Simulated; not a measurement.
# Pt2Rb4, PBE: a self-consistent calculation at fixed positions

Program: an electronic-structure code (development build), plane waves with its own PAW datasets. The cell is a known structure type with other elements put in, then strained and with its atoms displaced. It was generated, and needn't be a real material.

## Input

Lengths are in Å, energies in eV and positions fractional. Keys for the starting density, mixing and convergence are left out.

```yaml
crystal:
  lattice:
    - [-0.006372, 0.013066, 6.308351]
    - [3.882969, -3.846546, 3.142261]
    - [3.896464, 3.85367, -3.150072]
  atoms:
    - { symbol: Pt, position: [0.278758, 0.972645, 0.005956] }
    - { symbol: Pt, position: [0.710998, 0.008127, 0.993416] }
    - { symbol: Rb, position: [0.648049, 0.511853, 0.831215] }
    - { symbol: Rb, position: [0.15695, 0.170041, 0.478413] }
    - { symbol: Rb, position: [0.342199, 0.521642, 0.220658] }
    - { symbol: Rb, position: [0.875833, 0.836495, 0.519007] }
kpoints:
  mp_grid: { grid: [4, 4, 4], shift: [0.5, 0.0, 0.0] }
magnetization:
  spin_polarized: false
scf:
  occupations: { method: fermi_dirac }
  lower_state_search: "off"
hamiltonian:
  pseudopotentials: { kind: paw }
  xc: pbe
basis:
  ecutwfc: 420
```

## Result

- Free energy: -38113.9750 eV per cell, -6352.3292 eV per atom (its zero depends on the PAW datasets)
- Energy extrapolated to zero smearing: -38113.9327 eV per cell
- Valence electrons: 72
- k-points at the start of the run: 32
- Spin: not polarised

Electrons near each atom are the smooth valence density's integral over a sphere (radii in Å: Pt 1.40, Rb 1.40). The spheres may overlap, only waves up to 11 Å⁻¹ are summed, and the values aren't ionic charges.

| Atom | Electrons |
|---|---|
| Pt 1 | 16.85 |
| Pt 2 | 16.84 |
| Rb 3 | 7.53 |
| Rb 4 | 7.51 |
| Rb 5 | 7.51 |
| Rb 6 | 7.52 |

Long-wave Fourier components of the smooth valence density, as its integral over the cell times exp(-iG·r), in electrons:

| h k l | d, Å | Re | Im |
|---|---|---|---|
| 0 0 1 | 5.482 | 22.4 | -0.79 |
| 0 1 0 | 5.472 | 24.3 | 3.16 |
| 1 0 -1 | 4.905 | -4.67 | 2.00 |
| 1 1 0 | 4.895 | 0.18 | -0.29 |
| 1 0 0 | 4.893 | -5.55 | -1.24 |
| 1 1 -1 | 4.873 | -2.86 | -1.57 |
| 0 1 1 | 3.890 | 16.6 | 2.62 |
| 0 1 -1 | 3.857 | 18.0 | 1.45 |
| 2 1 -1 | 3.154 | -4.68 | -3.66 |
| 1 -1 -1 | 3.045 | -19.6 | -0.52 |
| 1 1 1 | 3.044 | 6.83 | -2.43 |
| 1 0 -2 | 3.044 | 8.29 | 2.34 |
| 1 2 0 | 3.036 | -13.3 | 2.16 |
| 1 0 1 | 3.036 | -19.7 | 1.47 |

This state isn't known to be the ground state.
